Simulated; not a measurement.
# Br4Ba2, a composed functional: a self-consistent calculation at fixed positions

Program: an electronic-structure code (development build), plane waves with its own PAW datasets. The cell is a crystal's, with a point defect. It was generated, and needn't be a real material.

## Input

Lengths are in Å, energies in eV and positions fractional. Keys for the starting density, mixing and convergence are left out.

```yaml
crystal:
  lattice:
    - [4.823388, 0.07641, -0.003003]
    - [0.07641, 4.679266, -0.15494]
    - [-0.00615, -0.317338, 9.407604]
  atoms:
    - { symbol: Br, position: [0.987504, 0.510877, 0.338158] }
    - { symbol: Br, position: [0.51177, 0.000442, 0.669483] }
    - { symbol: Ba, position: [0.984858, 0.017884, 0.998333] }
    - { symbol: Br, position: [0.495031, 0.513688, 0.002092] }
    - { symbol: Ba, position: [0.987358, 0.50743, 0.732554] }
    - { symbol: Br, position: [0.50169, 0.99644, 0.261922] }
kpoints:
  mp_grid: { grid: [4, 4, 2], shift: [0.0, 0.5, 0.5] }
magnetization:
  spin_polarized: false
scf:
  occupations: { method: fermi_dirac }
  lower_state_search: "off"
hamiltonian:
  pseudopotentials: { kind: paw }
  xc: { exchange: rpbe, correlation: lyp }
basis:
  ecutwfc: 420
```

## Result

- Free energy: -23073.5257 eV per cell, -3845.5876 eV per atom (its zero depends on the PAW datasets)
- Energy extrapolated to zero smearing: -23073.4693 eV per cell
- Valence electrons: 48
- k-points at the start of the run: 16
- Spin: not polarised

Electrons near each atom are the smooth valence density's integral over a sphere (radii in Å: Br 1.40, Ba 1.40). The spheres may overlap, only waves up to 11 Å⁻¹ are summed, and the values aren't ionic charges.

| Atom | Electrons |
|---|---|
| Br 1 | 5.98 |
| Br 2 | 6.08 |
| Ba 3 | 7.36 |
| Br 4 | 6.13 |
| Ba 5 | 7.36 |
| Br 6 | 6.01 |

Long-wave Fourier components of the smooth valence density, as its integral over the cell times exp(-iG·r), in electrons:

| h k l | d, Å | Re | Im |
|---|---|---|---|
| 0 0 1 | 9.392 | 6.99 | 2.01 |
| 1 0 0 | 4.822 | 2.07 | 1.75 |
| 0 0 2 | 4.696 | -4.79 | 0.01 |
| 0 1 0 | 4.670 | 0.07 | 0.46 |
| 0 1 -1 | 4.297 | 1.27 | 1.58 |
| 1 0 1 | 4.290 | -0.05 | 2.22 |
| 1 0 -1 | 4.289 | 0.77 | -2.26 |
| 0 1 1 | 4.074 | 1.42 | -2.30 |
| 0 1 -2 | 3.428 | 0.97 | 4.24 |
| 1 1 0 | 3.409 | -7.07 | -0.17 |
| 1 0 2 | 3.365 | 0.41 | 4.53 |
| 1 0 -2 | 3.364 | 0.35 | -5.20 |
| 1 -1 0 | 3.302 | -6.82 | 0.55 |
| 1 1 -1 | 3.256 | 11.4 | 0.34 |

This state isn't known to be the ground state.
